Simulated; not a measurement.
# CsF2Cu3, r2SCAN with spin-orbit coupling: a self-consistent calculation at fixed positions

Program: an electronic-structure code (development build), plane waves with its own PAW datasets. The cell is a known structure type with other elements put in, then strained and with its atoms displaced. It was generated, and needn't be a real material.

## Input

Lengths are in Å, energies in eV and positions fractional. Keys for the starting density, mixing and convergence are left out.

```yaml
crystal:
  lattice:
    - [2.638985, 4.606632, -0.019373]
    - [-2.641488, 4.608077, -0.002395]
    - [-0.017598, -0.013027, 5.476135]
  atoms:
    - { symbol: Cs, position: [0.96427, 0.035559, 0.504305] }
    - { symbol: F, position: [0.335984, 0.332244, 0.179887] }
    - { symbol: F, position: [0.62706, 0.676301, 0.803917] }
    - { symbol: Cu, position: [0.481354, 0.002101, 0.993961], spin: 1, spin_axis: [-0.00321, -0.00238, 0.99999] }
    - { symbol: Cu, position: [0.443682, 0.526979, 0.986442], spin: 1, spin_axis: [-0.00321, -0.00238, 0.99999] }
    - { symbol: Cu, position: [0.021594, 0.477024, 0.000583], spin: 1, spin_axis: [-0.00321, -0.00238, 0.99999] }
kpoints:
  mp_grid: { grid: [4, 4, 4], shift: [0.5, 0.5, 0.5] }
magnetization:
  noncollinear: true
  spin_orbit: true
scf:
  occupations: { method: fermi_dirac }
hamiltonian:
  pseudopotentials: { kind: paw_fr }
  xc: r2scan
basis:
  ecutwfc: 500
```

## Result

- Free energy: -27177.1295 eV per cell, -4529.5216 eV per atom (its zero depends on the PAW datasets)
- Energy extrapolated to zero smearing: -27177.0867 eV per cell
- Valence electrons: 80
- k-points at the start of the run: 64
- Spin: spinor wavefunctions, with every site's spin moment under 0.01 μB

Electrons near each atom are the smooth valence density's integral over a sphere (radii in Å: Cs 1.40, F 0.96, Cu 1.40). The spheres may overlap, only waves up to 11 Å⁻¹ are summed, and the values aren't ionic charges.

| Atom | Electrons |
|---|---|
| Cs 1 | 6.68 |
| F 2 | 6.91 |
| F 3 | 6.79 |
| Cu 4 | 19.12 |
| Cu 5 | 19.27 |
| Cu 6 | 19.08 |

Long-wave Fourier components of the smooth valence density, as its integral over the cell times exp(-iG·r), in electrons:

| h k l | d, Å | Re | Im |
|---|---|---|---|
| 0 0 1 | 5.476 | 50.8 | 2.54 |
| 1 1 0 | 4.607 | -16.7 | 0.70 |
| 0 1 0 | 4.583 | -17.0 | -0.79 |
| 1 0 0 | 4.580 | -18.0 | -9.70 |
| 1 1 -1 | 3.534 | -31.1 | -0.19 |
| 1 0 -1 | 3.527 | -13.0 | -8.04 |
| 0 1 1 | 3.520 | -30.6 | 0.18 |
| 1 1 1 | 3.517 | -12.0 | 3.05 |
| 0 1 -1 | 3.509 | -11.3 | 1.07 |
| 1 0 1 | 3.500 | -28.6 | -13.8 |
| 0 0 2 | 2.738 | 36.7 | 2.48 |
| 1 2 0 | 2.656 | -1.60 | 0.76 |
| 2 1 0 | 2.654 | -0.22 | 0.25 |
| 1 -1 0 | 2.640 | -3.07 | 11.2 |

This state isn't known to be the ground state.
